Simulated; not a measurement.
# K2Se4Nb2, PBE +U: a self-consistent calculation at fixed positions

Program: an electronic-structure code (development build), plane waves with its own PAW datasets. The cell is strained, with displaced atoms. It was generated, and needn't be a real material.

## Input

Lengths are in Å, energies in eV and positions fractional. Keys for the starting density, mixing and convergence are left out.

```yaml
crystal:
  lattice:
    - [3.530673, 0.001566, 0.006985]
    - [-1.76398, 3.051365, -0.007121]
    - [0.034204, -0.020515, 17.280386]
  atoms:
    - { symbol: K, position: [0.020941, 0.031689, 0.998763] }
    - { symbol: K, position: [0.992861, 0.993186, 0.50208] }
    - { symbol: Se, position: [0.358828, 0.692715, 0.157382] }
    - { symbol: Se, position: [0.655719, 0.320436, 0.652483] }
    - { symbol: Se, position: [0.312203, 0.649121, 0.34604] }
    - { symbol: Se, position: [0.669942, 0.318481, 0.847216] }
    - { symbol: Nb, position: [0.018748, 0.000925, 0.252627] }
    - { symbol: Nb, position: [0.004957, 0.014546, 0.754852] }
kpoints:
  mp_grid: { grid: [6, 6, 1], shift: [0.0, 0.5, 0.0] }
magnetization:
  spin_polarized: true
scf:
  occupations: { method: fermi_dirac }
hamiltonian:
  pseudopotentials: { kind: paw }
  xc: pbe
  hubbard:
    projectors: all-electron-ortho-atomic
    sites:
      - { species: Nb, l: d, u_eff: 2.13 }
      - { species: Se, l: p, u_eff: 0.0 }
    v: [{ species: [Nb, Se], l: [d, p], v: 1.56, r_cut: 3.02 }]
basis:
  ecutwfc: 420
```

## Result

- Free energy: -34062.9774 eV per cell, -4257.8722 eV per atom (its zero depends on the PAW datasets)
- Energy extrapolated to zero smearing: -34062.9712 eV per cell
- Valence electrons: 108
- k-points at the start of the run: 18
- Spin: collinear, with every site's spin moment under 0.01 μB

Electrons near each atom are the smooth valence density's integral over a sphere (radii in Å: K 1.40, Se 1.40, Nb 1.40). The spheres may overlap, only waves up to 11 Å⁻¹ are summed, and the values aren't ionic charges.

| Atom | Electrons |
|---|---|
| K 1 | 7.88 |
| K 2 | 7.89 |
| Se 3 | 15.18 |
| Se 4 | 15.11 |
| Se 5 | 15.21 |
| Se 6 | 15.23 |
| Nb 7 | 11.44 |
| Nb 8 | 11.35 |

Long-wave Fourier components of the smooth valence density, as its integral over the cell times exp(-iG·r), in electrons:

| h k l | d, Å | Re | Im |
|---|---|---|---|
| 0 0 1 | 17.280 | -0.13 | -0.17 |
| 0 0 2 | 8.640 | -29.3 | 1.25 |
| 0 0 3 | 5.760 | -0.64 | 2.08 |
| 0 0 4 | 4.320 | -7.98 | -1.11 |
| 0 0 5 | 3.456 | 1.92 | 0.18 |
| 1 0 0 | 3.057 | 1.37 | -1.41 |
| 1 -1 0 | 3.055 | 0.55 | 0.62 |
| 0 1 0 | 3.052 | 4.23 | -2.24 |
| 1 0 1 | 3.012 | -32.1 | 0.50 |
| 1 -1 1 | 3.011 | 29.0 | 0.10 |
| 1 0 -1 | 3.010 | 30.3 | 0.47 |
| 0 1 -1 | 3.007 | -30.9 | -1.70 |
| 1 -1 -1 | 3.006 | -29.5 | 1.11 |
| 0 1 1 | 3.004 | 34.2 | 0.40 |

This state isn't known to be the ground state.
